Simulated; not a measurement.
# CuEuO2, PBE: a self-consistent calculation at fixed positions

Program: an electronic-structure code (development build), plane waves with its own PAW datasets. The cell is strained, with displaced atoms. It was generated, and needn't be a real material.

## Input

Lengths are in Å, energies in eV and positions fractional. Keys for the starting density, mixing and convergence are left out.

```yaml
crystal:
  lattice:
    - [1.887695, 3.221932, -0.06057]
    - [-1.795301, 3.168588, -0.093523]
    - [0.020856, -2.269627, 5.858264]
  atoms:
    - { symbol: Cu, position: [0.025116, 0.977338, 0.975467], spin: 1, spin_axis: [0.26624, 0.07288, 0.96115] }
    - { symbol: Eu, position: [0.493771, 0.523036, 0.49996], spin: 7, spin_axis: [0.19872, 0.63155, -0.74944] }
    - { symbol: O, position: [0.161108, 0.044011, 0.320577] }
    - { symbol: O, position: [0.890632, 0.89703, 0.69198] }
kpoints:
  mp_grid: { grid: [6, 6, 3], shift: [0.0, 0.0, 0.5] }
magnetization:
  noncollinear: true
  spin_orbit: false
scf:
  occupations: { method: fermi_dirac }
hamiltonian:
  pseudopotentials: { kind: paw }
  xc: pbe
basis:
  ecutwfc: 420
```

## Result

- Free energy: -16529.0116 eV per cell, -4132.2529 eV per atom (its zero depends on the PAW datasets)
- Energy extrapolated to zero smearing: -16528.9414 eV per cell
- Valence electrons: 48
- k-points at the start of the run: 56
- Spin: spinor wavefunctions
- Total spin moment of the cell: about (1.2, 3.8, -4.5) μB

Electrons near each atom are the smooth valence density's integral over a sphere (radii in Å: Cu 1.40, Eu 1.40, O 0.95). The spheres may overlap, only waves up to 11 Å⁻¹ are summed, and the values aren't ionic charges. The spin moments are the program's own, under a smooth weight round each atom that overlaps its neighbours', so an atom can show some of a neighbour's spin and they needn't add up to the total.

| Atom | Electrons | Spin moment (x, y, z), μB |
|---|---|---|
| Cu 1 | 19.21 | -0.03, -0.08, 0.10 |
| Eu 2 | 14.85 | 1.17, 3.75, -4.47 |
| O 3 | 5.67 | 0.01, 0.03, -0.04 |
| O 4 | 5.79 | 0.00, -0.01, 0.01 |

Long-wave Fourier components of the smooth valence density, as its integral over the cell times exp(-iG·r), in electrons:

| h k l | d, Å | Re | Im |
|---|---|---|---|
| 0 0 1 | 5.801 | -1.27 | 2.84 |
| 1 0 0 | 3.172 | 10.7 | -3.73 |
| 1 1 -1 | 3.167 | 11.9 | -0.98 |
| 0 1 0 | 3.077 | 12.8 | 5.02 |
| 1 0 -1 | 3.037 | 27.5 | -4.57 |
| 0 1 -1 | 3.000 | 24.5 | -1.42 |
| 1 1 0 | 2.950 | 26.1 | -1.16 |
| 0 0 2 | 2.901 | 17.0 | 4.86 |
| 1 1 -2 | 2.635 | 14.2 | -5.97 |
| 1 0 1 | 2.584 | 14.3 | 1.83 |
| 0 1 1 | 2.504 | 14.7 | 1.85 |
| 0 1 -2 | 2.383 | -1.65 | -2.92 |
| 1 0 -2 | 2.377 | -3.60 | -5.45 |
| 1 1 1 | 2.297 | -1.92 | 2.63 |

This state isn't known to be the ground state.
